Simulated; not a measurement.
# S8Pr4Cu4, RPBE: a self-consistent calculation at fixed positions

Program: an electronic-structure code (development build), plane waves with its own PAW datasets. The cell is a known structure type with other elements put in, at an estimated volume. It was generated, and needn't be a real material.

## Input

Lengths are in Å, energies in eV and positions fractional. Keys for the starting density, mixing and convergence are left out.

```yaml
crystal:
  lattice:
    - [13.323624, 0.0, 0.0]
    - [0.0, 3.96185, 0.0]
    - [0.0, 0.0, 6.323924]
  atoms:
    - { symbol: S, position: [0.4614, 0.25, 0.7631] }
    - { symbol: S, position: [0.0386, 0.75, 0.2631] }
    - { symbol: S, position: [0.9614, 0.25, 0.7369] }
    - { symbol: S, position: [0.5386, 0.75, 0.2369] }
    - { symbol: S, position: [0.2904, 0.25, 0.2282] }
    - { symbol: S, position: [0.2096, 0.75, 0.7282] }
    - { symbol: S, position: [0.7904, 0.25, 0.2718] }
    - { symbol: S, position: [0.7096, 0.75, 0.7718] }
    - { symbol: Pr, position: [0.13486, 0.25, 0.49455] }
    - { symbol: Pr, position: [0.36514, 0.75, 0.99455] }
    - { symbol: Pr, position: [0.63486, 0.25, 0.00545] }
    - { symbol: Pr, position: [0.86514, 0.75, 0.50545] }
    - { symbol: Cu, position: [0.4443, 0.25, 0.3944] }
    - { symbol: Cu, position: [0.0557, 0.75, 0.8944] }
    - { symbol: Cu, position: [0.9443, 0.25, 0.1056] }
    - { symbol: Cu, position: [0.5557, 0.75, 0.6056] }
kpoints:
  mp_grid: { grid: [2, 5, 3], shift: [0.0, 0.0, 0.5] }
magnetization:
  spin_polarized: false
scf:
  occupations: { method: fermi_dirac }
  lower_state_search: "off"
hamiltonian:
  pseudopotentials: { kind: paw }
  xc: rpbe
basis:
  ecutwfc: 420
```

## Result

- Free energy: -61561.9446 eV per cell, -3847.6215 eV per atom (its zero depends on the PAW datasets)
- Energy extrapolated to zero smearing: -61561.0355 eV per cell
- Valence electrons: 176
- k-points at the start of the run: 12
- Spin: not polarised

Electrons near each atom are the smooth valence density's integral over a sphere (radii in Å: S 1.32, Pr 1.40, Cu 1.40). The spheres may overlap, only waves up to 11 Å⁻¹ are summed, and the values aren't ionic charges.

| Atom | Electrons |
|---|---|
| S 1 | 5.50 |
| S 2 | 5.50 |
| S 3 | 5.50 |
| S 4 | 5.50 |
| S 5 | 5.53 |
| S 6 | 5.53 |
| S 7 | 5.53 |
| S 8 | 5.53 |
| Pr 9 | 10.54 |
| Pr 10 | 10.54 |
| Pr 11 | 10.54 |
| Pr 12 | 10.54 |
| Cu 13 | 18.49 |
| Cu 14 | 18.49 |
| Cu 15 | 18.49 |
| Cu 16 | 18.49 |

Long-wave Fourier components of the smooth valence density, as its integral over the cell times exp(-iG·r), in electrons:

| h k l | d, Å | Re | Im |
|---|---|---|---|
| 2 0 0 | 6.662 | 49.4 | 0.00 |
| 1 0 1 | 5.713 | 23.1 | 0.00 |
| 1 0 -1 | 5.713 | 23.1 | 0.00 |
| 2 0 1 | 4.587 | 25.8 | 0.00 |
| 2 0 -1 | 4.587 | -25.8 | 0.00 |
| 3 0 1 | 3.635 | 48.4 | 0.00 |
| 3 0 -1 | 3.635 | 48.4 | 0.00 |
| 2 1 0 | 3.405 | 25.6 | 0.00 |
| 2 -1 0 | 3.405 | -25.6 | 0.00 |
| 0 1 1 | 3.357 | -38.4 | 0.00 |
| 0 1 -1 | 3.357 | 38.4 | 0.00 |
| 4 0 0 | 3.331 | -1.05 | 0.00 |
| 1 1 1 | 3.256 | 33.1 | 0.00 |
| 1 1 -1 | 3.256 | 33.1 | 0.00 |

This state isn't known to be the ground state.
